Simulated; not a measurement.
# USb, PBEsol with spin-orbit coupling: a self-consistent calculation at fixed positions

Program: an electronic-structure code (development build), plane waves with its own PAW datasets. The cell is a known structure type with other elements put in, at an estimated volume. It was generated, and needn't be a real material.

## Input

Lengths are in Å, energies in eV and positions fractional. Keys for the starting density, mixing and convergence are left out.

```yaml
crystal:
  lattice:
    - [0.0, 3.102126, 3.102126]
    - [3.102126, 0.0, 3.102126]
    - [3.102126, 3.102126, 0.0]
  atoms:
    - { symbol: U, position: [0.5, 0.5, 0.5] }
    - { symbol: Sb, position: [0.0, 0.0, 0.0] }
kpoints:
  mp_grid: { grid: [5, 5, 5], shift: [0.0, 0.0, 0.0] }
magnetization:
  noncollinear: true
  spin_orbit: true
scf:
  occupations: { method: fermi_dirac, width: 0.1146 }
hamiltonian:
  pseudopotentials: { kind: paw_fr }
  xc: pbesol
basis:
  ecutwfc: 420
```

## Result

- Free energy: -20399.7710 eV per cell, -10199.8855 eV per atom (its zero depends on the PAW datasets)
- Energy extrapolated to zero smearing: -20399.5803 eV per cell
- Valence electrons: 29
- k-points at the start of the run: 10
- Spin: spinor wavefunctions, with every site's spin moment under 0.01 μB

Electrons near each atom are the smooth valence density's integral over a sphere (radii in Å: U 1.40, Sb 1.40). The spheres may overlap, only waves up to 11 Å⁻¹ are summed, and the values aren't ionic charges.

| Atom | Electrons |
|---|---|
| U 1 | 10.80 |
| Sb 2 | 13.35 |

Long-wave Fourier components of the smooth valence density, as the integral over the cell of the density times exp(-iG·r), in electrons:

| h k l | d, Å | Re | Im |
|---|---|---|---|
| 0 1 0 | 3.582 | 3.19 | 0.00 |
| 1 0 0 | 3.582 | 3.19 | 0.00 |
| 1 1 1 | 3.582 | 3.19 | 0.00 |
| 0 0 1 | 3.582 | 3.19 | 0.00 |
| 0 1 1 | 3.102 | 14.8 | 0.00 |
| 1 0 1 | 3.102 | 14.8 | 0.00 |
| 1 1 0 | 3.102 | 14.8 | 0.00 |
| 0 1 -1 | 2.193 | 9.33 | 0.00 |
| 1 0 -1 | 2.193 | 9.33 | 0.00 |
| 1 2 1 | 2.193 | 9.33 | 0.00 |
| 1 -1 0 | 2.193 | 9.33 | 0.00 |
| 2 1 1 | 2.193 | 9.33 | 0.00 |
| 1 1 2 | 2.193 | 9.33 | 0.00 |
| 0 2 1 | 1.871 | 3.64 | 0.00 |

A later search on this cell and these settings reached a lower state, so the state above isn't the ground state. An open f shell has many self-consistent states, and a run often ends in a higher one.
